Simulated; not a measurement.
# La2Ge4Si2Li, a composed functional: a self-consistent calculation at fixed positions

Program: an electronic-structure code (development build), plane waves with its own PAW datasets. The cell is strained, with displaced atoms. It was generated, and needn't be a real material.

## Input

Lengths are in Å, energies in eV and positions fractional. Keys for the starting density, mixing and convergence are left out.

```yaml
crystal:
  lattice:
    - [4.146082, 0.022036, -0.017058]
    - [2.017057, -10.668757, -0.100165]
    - [0.01798, -0.03802, -4.471594]
  atoms:
    - { symbol: La, position: [0.196316, 0.66424, 0.990775] }
    - { symbol: La, position: [0.843513, 0.332819, 0.031469] }
    - { symbol: Ge, position: [0.045803, 0.895194, 0.495325] }
    - { symbol: Ge, position: [0.964002, 0.105102, 0.508027] }
    - { symbol: Ge, position: [0.436646, 0.117885, 0.013795] }
    - { symbol: Ge, position: [0.568406, 0.88914, 0.968635] }
    - { symbol: Si, position: [0.271217, 0.424601, 0.48719] }
    - { symbol: Si, position: [0.715287, 0.569719, 0.487085] }
    - { symbol: Li, position: [0.963265, 0.005007, 0.003079] }
kpoints:
  mp_grid: { grid: [5, 2, 4], shift: [0.5, 0.0, 0.0] }
magnetization:
  spin_polarized: false
scf:
  occupations: { method: fermi_dirac, width: 0.0215 }
  lower_state_search: "off"
hamiltonian:
  pseudopotentials: { kind: paw }
  xc: { exchange: slater, correlation: lda }
basis:
  ecutwfc: 420
```

## Result

- Free energy: -30436.9387 eV per cell, -3381.8821 eV per atom (its zero depends on the PAW datasets)
- Energy extrapolated to zero smearing: -30436.9354 eV per cell
- Valence electrons: 89
- k-points at the start of the run: 22
- Spin: not polarised

Electrons near each atom are the smooth valence density's integral over a sphere (radii in Å: La 1.40, Ge 1.40, Si 1.40, Li 1.40). The spheres may overlap, only waves up to 11 Å⁻¹ are summed, and the values aren't ionic charges.

| Atom | Electrons |
|---|---|
| La 1 | 8.22 |
| La 2 | 8.26 |
| Ge 3 | 12.98 |
| Ge 4 | 13.00 |
| Ge 5 | 12.96 |
| Ge 6 | 12.94 |
| Si 7 | 3.18 |
| Si 8 | 3.18 |
| Li 9 | 3.67 |

Long-wave Fourier components of the smooth valence density, as its integral over the cell times exp(-iG·r), in electrons:

| h k l | d, Å | Re | Im |
|---|---|---|---|
| 0 1 0 | 10.678 | 27.9 | -0.77 |
| 0 2 0 | 5.339 | 7.52 | -0.32 |
| 0 0 1 | 4.471 | 10.7 | 0.14 |
| 0 1 1 | 4.149 | -4.16 | 1.39 |
| 0 1 -1 | 4.099 | 1.65 | -2.30 |
| 1 0 0 | 4.078 | 7.95 | -0.52 |
| 1 1 0 | 4.062 | 6.84 | -0.25 |
| 1 -1 0 | 3.599 | -2.30 | 1.60 |
| 1 2 0 | 3.566 | -6.54 | 1.99 |
| 0 3 0 | 3.559 | -8.40 | 0.86 |
| 0 2 1 | 3.457 | -8.02 | -0.14 |
| 0 2 -1 | 3.399 | -5.83 | -1.12 |
| 1 1 1 | 3.023 | -29.1 | 0.24 |
| 1 0 1 | 3.020 | -31.0 | -0.35 |

This state isn't known to be the ground state.
